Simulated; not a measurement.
# LiCs2F5Ga, a composed functional: a self-consistent calculation at fixed positions

Program: an electronic-structure code (development build), plane waves with its own PAW datasets. The cell is a crystal's, with a point defect. It was generated, and needn't be a real material.

## Input

Lengths are in Å, energies in eV and positions fractional. Keys for the starting density, mixing and convergence are left out.

```yaml
crystal:
  lattice:
    - [3.246519, 5.42041, -0.055933]
    - [-3.056176, 5.310515, -0.007236]
    - [-0.039634, -0.029683, 4.953109]
  atoms:
    - { symbol: Li, position: [0.99948, 0.001959, 0.492765] }
    - { symbol: Cs, position: [0.314875, 0.346276, 0.249744] }
    - { symbol: Cs, position: [0.664176, 0.687028, 0.762661] }
    - { symbol: F, position: [0.166155, 0.105441, 0.772658] }
    - { symbol: F, position: [0.736736, 0.123209, 0.764149] }
    - { symbol: F, position: [0.148701, 0.719166, 0.762836] }
    - { symbol: F, position: [0.269611, 0.860781, 0.237199] }
    - { symbol: F, position: [0.8705, 0.841698, 0.236866] }
    - { symbol: Ga, position: [0.008236, 0.006412, 0.047089] }
kpoints:
  mp_grid: { grid: [3, 4, 4], shift: [0.0, 0.5, 0.0] }
magnetization:
  spin_polarized: false
scf:
  occupations: { method: fermi_dirac }
  lower_state_search: "off"
hamiltonian:
  pseudopotentials: { kind: paw }
  xc: { exchange: r2scan, correlation: pbesol }
total_charge: -1
basis:
  ecutwfc: 500
```

## Result

- Free energy: -19452.0689 eV per cell, -2161.3410 eV per atom (its zero depends on the PAW datasets)
- Energy extrapolated to zero smearing: -19452.0689 eV per cell
- Valence electrons: 70
- k-points at the start of the run: 24
- Spin: not polarised

Electrons near each atom are the smooth valence density's integral over a sphere (radii in Å: Li 1.40, Cs 1.40, F 0.96, Ga 1.40). The spheres may overlap, only waves up to 11 Å⁻¹ are summed, and the values aren't ionic charges.

| Atom | Electrons |
|---|---|
| Li 1 | 3.73 |
| Cs 2 | 6.74 |
| Cs 3 | 6.73 |
| F 4 | 6.79 |
| F 5 | 6.78 |
| F 6 | 6.78 |
| F 7 | 6.88 |
| F 8 | 6.81 |
| Ga 9 | 13.35 |

Long-wave Fourier components of the smooth valence density, as its integral over the cell times exp(-iG·r), in electrons:

| h k l | d, Å | Re | Im |
|---|---|---|---|
| 1 0 0 | 5.517 | 18.7 | -6.91 |
| 1 1 0 | 5.363 | 17.6 | 4.04 |
| 0 1 0 | 5.351 | 24.3 | 8.16 |
| 0 0 1 | 4.952 | 11.8 | 2.95 |
| 1 0 -1 | 3.721 | 13.3 | 0.17 |
| 1 1 -1 | 3.659 | 3.24 | -2.15 |
| 1 0 1 | 3.650 | 3.31 | -1.83 |
| 0 1 1 | 3.648 | 12.7 | -1.33 |
| 0 1 -1 | 3.621 | 4.67 | 1.61 |
| 1 1 1 | 3.618 | 12.5 | -0.16 |
| 2 1 0 | 3.157 | 3.90 | -1.20 |
| 1 -1 0 | 3.150 | 14.0 | -3.62 |
| 1 2 0 | 3.063 | 13.9 | -0.62 |
| 2 0 0 | 2.758 | -7.36 | -5.01 |

This state isn't known to be the ground state.
